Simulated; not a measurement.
# VSe6AgSb2, r2SCAN: a self-consistent calculation at fixed positions

Program: an electronic-structure code (development build), plane waves with its own PAW datasets. The cell is a known structure type with other elements put in, then strained and with its atoms displaced. It was generated, and needn't be a real material.

## Input

Lengths are in Å, energies in eV and positions fractional. Keys for the starting density, mixing and convergence are left out.

```yaml
crystal:
  lattice:
    - [6.694687, -0.012295, 0.005816]
    - [3.35803, -5.813957, -0.017918]
    - [2.127248, -0.029178, -7.039288]
  atoms:
    - { symbol: V, position: [0.342741, 0.350953, 0.994689] }
    - { symbol: Se, position: [0.371692, 0.655656, 0.751078] }
    - { symbol: Se, position: [0.926699, 0.675761, 0.253841] }
    - { symbol: Ag, position: [0.646561, 0.661232, 0.012076] }
    - { symbol: Se, position: [0.731508, 0.058558, 0.760983] }
    - { symbol: Se, position: [0.234299, 0.044848, 0.213228] }
    - { symbol: Sb, position: [0.035022, 0.015282, 0.845168] }
    - { symbol: Sb, position: [0.955991, 0.003544, 0.165289] }
    - { symbol: Se, position: [0.519526, 0.333899, 0.258988] }
    - { symbol: Se, position: [0.105176, 0.325236, 0.734335] }
kpoints:
  mp_grid: { grid: [3, 3, 3], shift: [0.5, 0.5, 0.5] }
magnetization:
  spin_polarized: false
scf:
  occupations: { method: fermi_dirac }
  lower_state_search: "off"
hamiltonian:
  pseudopotentials: { kind: paw }
  xc: r2scan
basis:
  ecutwfc: 500
```

## Result

- Free energy: -56383.9764 eV per cell, -5638.3976 eV per atom (its zero depends on the PAW datasets)
- Energy extrapolated to zero smearing: -56383.8406 eV per cell
- Valence electrons: 158
- k-points at the start of the run: 14
- Spin: not polarised

Electrons near each atom are the smooth valence density's integral over a sphere (radii in Å: V 1.40, Se 1.40, Ag 1.40, Sb 1.40). The spheres may overlap, only waves up to 11 Å⁻¹ are summed, and the values aren't ionic charges.

| Atom | Electrons |
|---|---|
| V 1 | 11.83 |
| Se 2 | 15.14 |
| Se 3 | 15.15 |
| Ag 4 | 17.84 |
| Se 5 | 15.37 |
| Se 6 | 15.39 |
| Sb 7 | 13.99 |
| Sb 8 | 13.96 |
| Se 9 | 14.98 |
| Se 10 | 15.09 |

Long-wave Fourier components of the smooth valence density, as its integral over the cell times exp(-iG·r), in electrons:

| h k l | d, Å | Re | Im |
|---|---|---|---|
| 0 0 1 | 7.041 | 45.1 | -1.04 |
| 0 1 0 | 5.808 | 8.43 | -5.75 |
| 1 1 0 | 5.616 | 13.3 | 5.19 |
| 1 0 0 | 5.609 | 7.58 | -6.14 |
| 1 1 1 | 5.069 | 8.70 | 1.37 |
| 1 0 1 | 5.041 | 1.63 | 2.44 |
| 0 1 1 | 4.496 | 7.00 | 3.75 |
| 0 1 -1 | 4.465 | -1.68 | 5.45 |
| 1 0 -1 | 3.936 | -8.31 | 2.30 |
| 1 1 -1 | 3.927 | -1.35 | -16.0 |
| 0 0 2 | 3.521 | -55.2 | -4.90 |
| 1 1 2 | 3.401 | -22.1 | -9.92 |
| 1 0 2 | 3.385 | -22.6 | 8.70 |
| 1 2 0 | 3.316 | 39.3 | -2.33 |

This state isn't known to be the ground state.
